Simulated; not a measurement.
# Os4S8, a composed functional +U: a self-consistent calculation at fixed positions

Program: an electronic-structure code (development build), plane waves with its own PAW datasets. The cell is a known structure type with other elements put in, then strained and with its atoms displaced. It was generated, and needn't be a real material.

## Input

Lengths are in Å, energies in eV and positions fractional. Keys for the starting density, mixing and convergence are left out.

```yaml
crystal:
  lattice:
    - [5.265611, -0.039826, 0.020185]
    - [-0.040673, 5.338229, 0.013232]
    - [0.027031, 0.017351, 7.00872]
  atoms:
    - { symbol: Os, position: [0.003806, 0.991835, 0.999987] }
    - { symbol: Os, position: [0.505585, 0.017466, 0.506102] }
    - { symbol: Os, position: [0.477636, 0.512408, 0.002241] }
    - { symbol: Os, position: [0.009385, 0.492664, 0.506688] }
    - { symbol: S, position: [0.10431, 0.116786, 0.415997] }
    - { symbol: S, position: [0.388865, 0.896018, 0.911579] }
    - { symbol: S, position: [0.613075, 0.384705, 0.597198] }
    - { symbol: S, position: [0.880026, 0.627796, 0.098194] }
    - { symbol: S, position: [0.888524, 0.89331, 0.589136] }
    - { symbol: S, position: [0.617689, 0.115125, 0.101777] }
    - { symbol: S, position: [0.396856, 0.610371, 0.412667] }
    - { symbol: S, position: [0.105928, 0.387915, 0.904765] }
kpoints:
  mp_grid: { grid: [4, 4, 3], shift: [0.0, 0.0, 0.0] }
magnetization:
  spin_polarized: false
scf:
  occupations: { method: fermi_dirac, width: 0.0487 }
  lower_state_search: "off"
hamiltonian:
  pseudopotentials: { kind: paw }
  xc: { exchange: { pbe: 0.35, slater: 0.65 }, correlation: lyp }
  hubbard:
    projectors: all-electron-ortho-atomic
    sites: [{ species: Os, l: d, u_eff: 1.51 }]
basis:
  ecutwfc: 420
```

## Result

- Free energy: -51521.9005 eV per cell, -4293.4917 eV per atom (its zero depends on the PAW datasets)
- Energy extrapolated to zero smearing: -51521.8965 eV per cell
- Valence electrons: 112
- k-points at the start of the run: 26
- Spin: not polarised

Electrons near each atom are the smooth valence density's integral over a sphere (radii in Å: Os 1.40, S 1.32). The spheres may overlap, only waves up to 11 Å⁻¹ are summed, and the values aren't ionic charges.

| Atom | Electrons |
|---|---|
| Os 1 | 15.42 |
| Os 2 | 15.35 |
| Os 3 | 15.27 |
| Os 4 | 15.35 |
| S 5 | 5.91 |
| S 6 | 5.86 |
| S 7 | 5.90 |
| S 8 | 5.75 |
| S 9 | 5.82 |
| S 10 | 5.64 |
| S 11 | 5.73 |
| S 12 | 5.75 |

Eigenvalues of the Hubbard occupation matrices (for one spin):

- Os 1 5d: 0.53 0.54 0.81 0.85 0.86
- Os 2 5d: 0.52 0.53 0.83 0.86 0.88
- Os 3 5d: 0.51 0.53 0.83 0.86 0.86
- Os 4 5d: 0.52 0.53 0.84 0.85 0.87

Long-wave Fourier components of the smooth valence density, as the integral over the cell of the density times exp(-iG·r), in electrons:

| h k l | d, Å | Re | Im |
|---|---|---|---|
| 0 0 1 | 7.008 | -0.43 | 0.93 |
| 0 1 0 | 5.338 | 0.36 | -0.59 |
| 1 0 0 | 5.265 | 0.18 | -1.67 |
| 0 1 1 | 4.257 | 0.78 | 3.73 |
| 0 1 -1 | 4.236 | -0.28 | 3.79 |
| 1 0 1 | 4.225 | 0.60 | -1.27 |
| 1 0 -1 | 4.194 | -0.53 | -2.03 |
| 1 -1 0 | 3.777 | 0.29 | 2.07 |
| 1 1 0 | 3.720 | 0.28 | 2.70 |
| 0 0 2 | 3.504 | 52.0 | -2.44 |
| 1 -1 1 | 3.328 | 28.4 | -0.40 |
| 1 -1 -1 | 3.322 | 28.4 | 1.75 |
| 1 1 1 | 3.298 | 28.5 | -1.43 |
| 1 1 -1 | 3.274 | 27.8 | 0.22 |

This state isn't known to be the ground state.
